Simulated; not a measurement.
# CuEuO2As6, PBE: a self-consistent calculation at fixed positions

Program: an electronic-structure code (development build), plane waves with its own PAW datasets. The cell is a stack of two films. It was generated, and needn't be a real material.

## Input

Lengths are in Å, energies in eV and positions fractional. Keys for the starting density, mixing and convergence are left out.

```yaml
crystal:
  lattice:
    - [3.671101, 0.084338, -0.051694]
    - [1.908589, 3.296517, -0.031568]
    - [-0.216413, -0.027658, 15.952921]
  atoms:
    - { symbol: Cu, position: [0.58183, 0.044086, 0.321089] }
    - { symbol: Eu, position: [0.892453, 0.411249, 0.129643] }
    - { symbol: O, position: [0.526341, 0.069106, 0.196993] }
    - { symbol: O, position: [0.256112, 0.717881, 0.056861] }
    - { symbol: As, position: [0.798779, 0.825792, 0.474984] }
    - { symbol: As, position: [0.105983, 0.193375, 0.662199] }
    - { symbol: As, position: [0.469272, 0.496433, 0.864831] }
    - { symbol: As, position: [0.17319, 0.146707, 0.525853] }
    - { symbol: As, position: [0.484347, 0.479748, 0.708464] }
    - { symbol: As, position: [0.818832, 0.819286, 0.90959] }
kpoints:
  mp_grid: { grid: [6, 6, 2], shift: [0.0, 0.5, 0.5] }
magnetization:
  spin_polarized: false
scf:
  occupations: { method: fermi_dirac }
  lower_state_search: "off"
hamiltonian:
  pseudopotentials: { kind: paw }
  xc: pbe
basis:
  ecutwfc: 420
```

## Result

- Free energy: -45651.6815 eV per cell, -4565.1681 eV per atom (its zero depends on the PAW datasets)
- Energy extrapolated to zero smearing: -45651.2522 eV per cell
- Valence electrons: 138
- k-points at the start of the run: 36
- Spin: not polarised

Electrons near each atom are the smooth valence density's integral over a sphere (radii in Å: Cu 1.40, Eu 1.40, O 0.95, As 1.40). The spheres may overlap, only waves up to 11 Å⁻¹ are summed, and the values aren't ionic charges.

| Atom | Electrons |
|---|---|
| Cu 1 | 18.26 |
| Eu 2 | 14.75 |
| O 3 | 5.62 |
| O 4 | 5.54 |
| As 5 | 14.51 |
| As 6 | 14.88 |
| As 7 | 14.58 |
| As 8 | 14.77 |
| As 9 | 14.67 |
| As 10 | 14.45 |

Long-wave Fourier components of the smooth valence density, as its integral over the cell times exp(-iG·r), in electrons:

| h k l | d, Å | Re | Im |
|---|---|---|---|
| 0 0 1 | 15.948 | -7.67 | 9.14 |
| 0 0 2 | 7.974 | -0.17 | -1.60 |
| 0 0 3 | 5.316 | -8.98 | 5.32 |
| 0 0 4 | 3.987 | -14.5 | 10.8 |
| 1 1 0 | 3.258 | -14.6 | 4.99 |
| 0 1 0 | 3.252 | 7.44 | -7.71 |
| 1 1 -1 | 3.208 | 8.79 | -20.3 |
| 0 0 5 | 3.190 | -57.2 | 0.27 |
| 0 1 -1 | 3.188 | -24.6 | 36.6 |
| 0 1 1 | 3.185 | -25.2 | -8.39 |
| 1 1 1 | 3.176 | 25.4 | 30.7 |
| 1 0 0 | 3.134 | -10.0 | 10.4 |
| 1 0 -1 | 3.088 | -19.1 | 4.07 |
| 1 0 1 | 3.062 | 12.6 | 8.76 |

This state isn't known to be the ground state.
